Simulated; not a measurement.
# V4O6, a composed functional: a self-consistent calculation at fixed positions

Program: an electronic-structure code (development build), plane waves with its own PAW datasets. The cell is strained, with displaced atoms. It was generated, and needn't be a real material.

## Input

Lengths are in Å, energies in eV and positions fractional. Keys for the starting density, mixing and convergence are left out.

```yaml
crystal:
  lattice:
    - [5.41902461, 0.00442494, 0.02396752]
    - [3.2025529, 4.33666227, -0.00995729]
    - [3.21827063, 1.58901155, 4.08799014]
  atoms:
    - { symbol: V, position: [0.10610957, 0.11476121, 0.10901358] }
    - { symbol: V, position: [0.39366184, 0.40023392, 0.41452814] }
    - { symbol: V, position: [0.89270601, 0.91989379, 0.91233376] }
    - { symbol: V, position: [0.58172687, 0.59886069, 0.61018635] }
    - { symbol: O, position: [0.69928366, 0.7939505, 0.25702383] }
    - { symbol: O, position: [0.25167472, 0.70487106, 0.81025232] }
    - { symbol: O, position: [0.79580551, 0.2585062, 0.69542221] }
    - { symbol: O, position: [0.29458988, 0.21957561, 0.74716117] }
    - { symbol: O, position: [0.74783061, 0.30176665, 0.20517543] }
    - { symbol: O, position: [0.20243308, 0.74433343, 0.28353363] }
kpoints:
  mp_grid: { grid: [5, 5, 5], shift: [0.0, 0.0, 0.0] }
magnetization:
  spin_polarized: false
scf:
  occupations: { method: gaussian, width: 0.2783 }
  lower_state_search: "off"
hamiltonian:
  pseudopotentials: { kind: paw }
  xc:
    exchange: { pbe: { weight: 1.0, kappa: 0.563, mu: 0.2688 } }
    correlation: lda
basis:
  ecutwfc: 420
```

## Result

- Free energy: -15216.9771 eV per cell, -1521.6977 eV per atom (its zero depends on the PAW datasets)
- Energy extrapolated to zero smearing: -15216.8667 eV per cell
- Valence electrons: 88
- k-points at the start of the run: 63
- Spin: not polarised

Electrons near each atom are the smooth valence density's integral over a sphere (radii in Å: V 1.40, O 0.95). The spheres may overlap, only waves up to 11 Å⁻¹ are summed, and the values aren't ionic charges.

| Atom | Electrons |
|---|---|
| V 1 | 17.37 |
| V 2 | 18.49 |
| V 3 | 17.94 |
| V 4 | 18.54 |
| O 5 | 6.64 |
| O 6 | 6.81 |
| O 7 | 6.77 |
| O 8 | 6.79 |
| O 9 | 6.62 |
| O 10 | 6.58 |

Long-wave Fourier components of the smooth valence density, as its integral over the cell times exp(-iG·r), in electrons:

| h k l | d, Å | Re | Im |
|---|---|---|---|
| 1 1 1 | 4.621 | -0.63 | 1.20 |
| 0 0 1 | 4.082 | 0.16 | -0.19 |
| 0 1 0 | 4.047 | -1.14 | -1.80 |
| 1 0 0 | 4.031 | -1.08 | -1.23 |
| 1 0 1 | 3.640 | 21.2 | -1.40 |
| 1 1 0 | 3.622 | 21.0 | -0.02 |
| 0 1 1 | 3.586 | 21.7 | -0.85 |
| 1 1 2 | 2.697 | -31.6 | 3.29 |
| 2 1 1 | 2.682 | -31.8 | 0.31 |
| 1 2 1 | 2.670 | -31.7 | 5.17 |
| 0 1 -1 | 2.467 | 20.4 | 1.51 |
| 1 0 -1 | 2.443 | 20.6 | 2.23 |
| 1 -1 0 | 2.433 | 20.5 | 2.84 |
| 2 1 2 | 2.334 | 0.30 | 2.87 |

This state isn't known to be the ground state.
